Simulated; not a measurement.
# Pt2ZnIn, PBEsol: a self-consistent calculation at fixed positions

Program: an electronic-structure code (development build), plane waves with its own PAW datasets. The cell is a known structure type with other elements put in, then strained and with its atoms displaced. It was generated, and needn't be a real material.

## Input

Lengths are in Å, energies in eV and positions fractional. Keys for the starting density, mixing and convergence are left out.

```yaml
crystal:
  lattice:
    - [2.990134, -0.038564, -0.015231]
    - [-0.038564, 2.951847, 0.013022]
    - [-0.038026, 0.03251, 7.300546]
  atoms:
    - { symbol: Pt, position: [0.505023, 0.457146, 0.219122] }
    - { symbol: Pt, position: [0.479579, 0.496186, 0.773982] }
    - { symbol: Zn, position: [0.941572, 0.937517, 0.010489] }
    - { symbol: In, position: [0.009035, 0.030017, 0.512607] }
kpoints:
  mp_grid: { grid: [6, 6, 3], shift: [0.5, 0.5, 0.0] }
magnetization:
  spin_polarized: false
scf:
  occupations: { method: gaussian, width: 0.0273 }
hamiltonian:
  pseudopotentials: { kind: paw }
  xc: pbesol
basis:
  ecutwfc: 420
```

## Result

- Free energy: -33575.4632 eV per cell, -8393.8658 eV per atom (its zero depends on the PAW datasets)
- Energy extrapolated to zero smearing: -33575.4628 eV per cell
- Valence electrons: 61
- k-points at the start of the run: 54
- Spin: not polarised

Electrons near each atom are the smooth valence density's integral over a sphere (radii in Å: Pt 1.40, Zn 1.40, In 1.40). The spheres may overlap, only waves up to 11 Å⁻¹ are summed, and the values aren't ionic charges.

| Atom | Electrons |
|---|---|
| Pt 1 | 17.03 |
| Pt 2 | 17.01 |
| Zn 3 | 11.65 |
| In 4 | 11.59 |

Long-wave Fourier components of the smooth valence density, as its integral over the cell times exp(-iG·r), in electrons:

| h k l | d, Å | Re | Im |
|---|---|---|---|
| 0 0 1 | 7.300 | 5.18 | 0.30 |
| 0 0 2 | 3.650 | -6.02 | -3.67 |
| 1 0 0 | 2.989 | -6.22 | 1.57 |
| 0 1 0 | 2.951 | -5.99 | -1.30 |
| 1 0 -1 | 2.776 | -4.71 | 3.12 |
| 1 0 1 | 2.756 | -1.04 | 3.21 |
| 0 1 1 | 2.744 | -4.79 | 3.45 |
| 0 1 -1 | 2.728 | -0.65 | 4.19 |
| 0 0 3 | 2.433 | -7.09 | -0.58 |
| 1 0 -2 | 2.324 | 26.7 | 4.06 |
| 0 1 2 | 2.305 | 26.2 | 2.58 |
| 1 0 2 | 2.301 | 27.7 | 1.85 |
| 0 1 -2 | 2.285 | 27.0 | 4.92 |
| 1 -1 0 | 2.128 | 25.6 | -0.85 |

This state isn't known to be the ground state.
